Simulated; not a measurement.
# S4GeHgCu2, a composed functional: a self-consistent calculation at fixed positions

Program: an electronic-structure code (development build), plane waves with its own PAW datasets. The cell is strained, with displaced atoms. It was generated, and needn't be a real material.

## Input

Lengths are in Å, energies in eV and positions fractional. Keys for the starting density, mixing and convergence are left out.

```yaml
crystal:
  lattice:
    - [-0.066707, 5.485331, -0.047912]
    - [5.533116, -0.066707, -0.019688]
    - [2.752118, 2.755337, -5.421768]
  atoms:
    - { symbol: S, position: [0.427308, 0.389161, 0.739913] }
    - { symbol: S, position: [0.645874, 0.153192, 0.253941] }
    - { symbol: S, position: [0.833677, 0.878102, 0.717463] }
    - { symbol: S, position: [0.166035, 0.595694, 0.249371] }
    - { symbol: Ge, position: [0.507174, 0.515348, 0.98144] }
    - { symbol: Hg, position: [0.997555, 0.992607, 0.012017] }
    - { symbol: Cu, position: [0.74477, 0.263803, 0.502811] }
    - { symbol: Cu, position: [0.257866, 0.721987, 0.53519] }
kpoints:
  mp_grid: { grid: [4, 4, 4], shift: [0.0, 0.5, 0.5] }
magnetization:
  spin_polarized: false
scf:
  occupations: { method: fermi_dirac, width: 0.0815 }
  lower_state_search: "off"
hamiltonian:
  pseudopotentials: { kind: paw }
  xc: { exchange: { pbe: 0.6, slater: 0.4 }, correlation: vwn5 }
basis:
  ecutwfc: 420
```

## Result

- Free energy: -34872.0773 eV per cell, -4359.0097 eV per atom (its zero depends on the PAW datasets)
- Energy extrapolated to zero smearing: -34872.0765 eV per cell
- Valence electrons: 96
- k-points at the start of the run: 32
- Spin: not polarised

Electrons near each atom are the smooth valence density's integral over a sphere (radii in Å: S 1.32, Ge 1.40, Hg 1.40, Cu 1.40). The spheres may overlap, only waves up to 11 Å⁻¹ are summed, and the values aren't ionic charges.

| Atom | Electrons |
|---|---|
| S 1 | 5.59 |
| S 2 | 5.42 |
| S 3 | 5.49 |
| S 4 | 5.44 |
| Ge 5 | 13.38 |
| Hg 6 | 18.63 |
| Cu 7 | 18.97 |
| Cu 8 | 18.44 |

Long-wave Fourier components of the smooth valence density, as its integral over the cell times exp(-iG·r), in electrons:

| h k l | d, Å | Re | Im |
|---|---|---|---|
| 0 0 1 | 5.387 | -6.58 | 4.10 |
| 0 1 1 | 4.936 | 3.89 | -0.29 |
| 1 0 1 | 4.922 | 7.27 | -4.49 |
| 0 1 0 | 4.906 | -1.02 | 0.83 |
| 1 0 0 | 4.853 | 1.08 | 2.35 |
| 1 -1 0 | 3.943 | -5.82 | 3.36 |
| 1 1 1 | 3.848 | -6.04 | 0.43 |
| 1 -1 1 | 3.193 | 51.6 | 6.32 |
| 1 -1 -1 | 3.171 | 50.9 | -9.20 |
| 1 1 2 | 3.157 | 51.5 | -16.8 |
| 1 1 0 | 3.106 | 53.4 | 11.1 |
| 1 0 2 | 3.029 | -1.79 | -2.89 |
| 0 1 2 | 3.022 | 6.69 | -2.73 |
| 0 1 -1 | 3.002 | 10.2 | 3.91 |

This state isn't known to be the ground state.
